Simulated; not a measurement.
# Pr3Mg3Tl3, r2SCAN: a self-consistent calculation at fixed positions

Program: an electronic-structure code (development build), plane waves with its own PAW datasets. The cell is a known structure type with other elements put in, at an estimated volume. It was generated, and needn't be a real material.

## Input

Lengths are in Å, energies in eV and positions fractional. Keys for the starting density, mixing and convergence are left out.

```yaml
crystal:
  lattice:
    - [7.787635, 0.0, 0.0]
    - [-3.893817, 6.744293, 0.0]
    - [0.0, 0.0, 4.762887]
  atoms:
    - { symbol: Pr, position: [0.42374, 0.0, 0.0] }
    - { symbol: Pr, position: [0.57626, 0.57626, 0.0] }
    - { symbol: Pr, position: [0.0, 0.42374, 0.0] }
    - { symbol: Mg, position: [0.7552, 0.0, 0.5] }
    - { symbol: Mg, position: [0.2448, 0.2448, 0.5] }
    - { symbol: Mg, position: [0.0, 0.7552, 0.5] }
    - { symbol: Tl, position: [0.0, 0.0, 0.0] }
    - { symbol: Tl, position: [0.6667, 0.3333, 0.5] }
    - { symbol: Tl, position: [0.3333, 0.6667, 0.5] }
kpoints:
  mp_grid: { grid: [3, 3, 4], shift: [0.0, 0.0, 0.5] }
magnetization:
  spin_polarized: false
scf:
  occupations: { method: fermi_dirac }
hamiltonian:
  pseudopotentials: { kind: paw }
  xc: r2scan
basis:
  ecutwfc: 500
```

## Result

- Free energy: -61000.4010 eV per cell, -6777.8223 eV per atom (its zero depends on the PAW datasets)
- Energy extrapolated to zero smearing: -60999.8386 eV per cell
- Valence electrons: 108
- k-points at the start of the run: 18 (the crystal's symmetry wasn't imposed)
- Spin: not polarised

Electrons near each atom are the smooth valence density's integral over a sphere (radii in Å: Pr 1.40, Mg 1.40, Tl 1.40). The spheres may overlap, only waves up to 11 Å⁻¹ are summed, and the values aren't ionic charges.

| Atom | Electrons |
|---|---|
| Pr 1 | 10.34 |
| Pr 2 | 10.34 |
| Pr 3 | 10.34 |
| Mg 4 | 8.87 |
| Mg 5 | 8.87 |
| Mg 6 | 8.87 |
| Tl 7 | 11.45 |
| Tl 8 | 11.50 |
| Tl 9 | 11.50 |

Long-wave Fourier components of the smooth valence density, as its integral over the cell times exp(-iG·r), in electrons:

| h k l | d, Å | Re | Im |
|---|---|---|---|
| 0 1 0 | 6.744 | 1.38 | 0.00 |
| 1 0 0 | 6.744 | 1.38 | 0.00 |
| 1 -1 0 | 6.744 | 1.37 | 0.00 |
| 0 0 1 | 4.763 | -8.57 | 0.00 |
| 1 1 0 | 3.894 | 10.2 | 2.11 |
| 1 -2 0 | 3.894 | 10.2 | 2.11 |
| 2 -1 0 | 3.894 | 10.2 | -2.11 |
| 0 1 1 | 3.890 | 3.40 | 0.00 |
| 0 1 -1 | 3.890 | 3.41 | 0.01 |
| 1 0 1 | 3.890 | 3.41 | 0.01 |
| 1 0 -1 | 3.890 | 3.40 | 0.00 |
| 1 -1 1 | 3.890 | 3.42 | 0.00 |
| 1 -1 -1 | 3.890 | 3.41 | 0.00 |
| 0 2 0 | 3.372 | 6.35 | 0.00 |

This state isn't known to be the ground state.
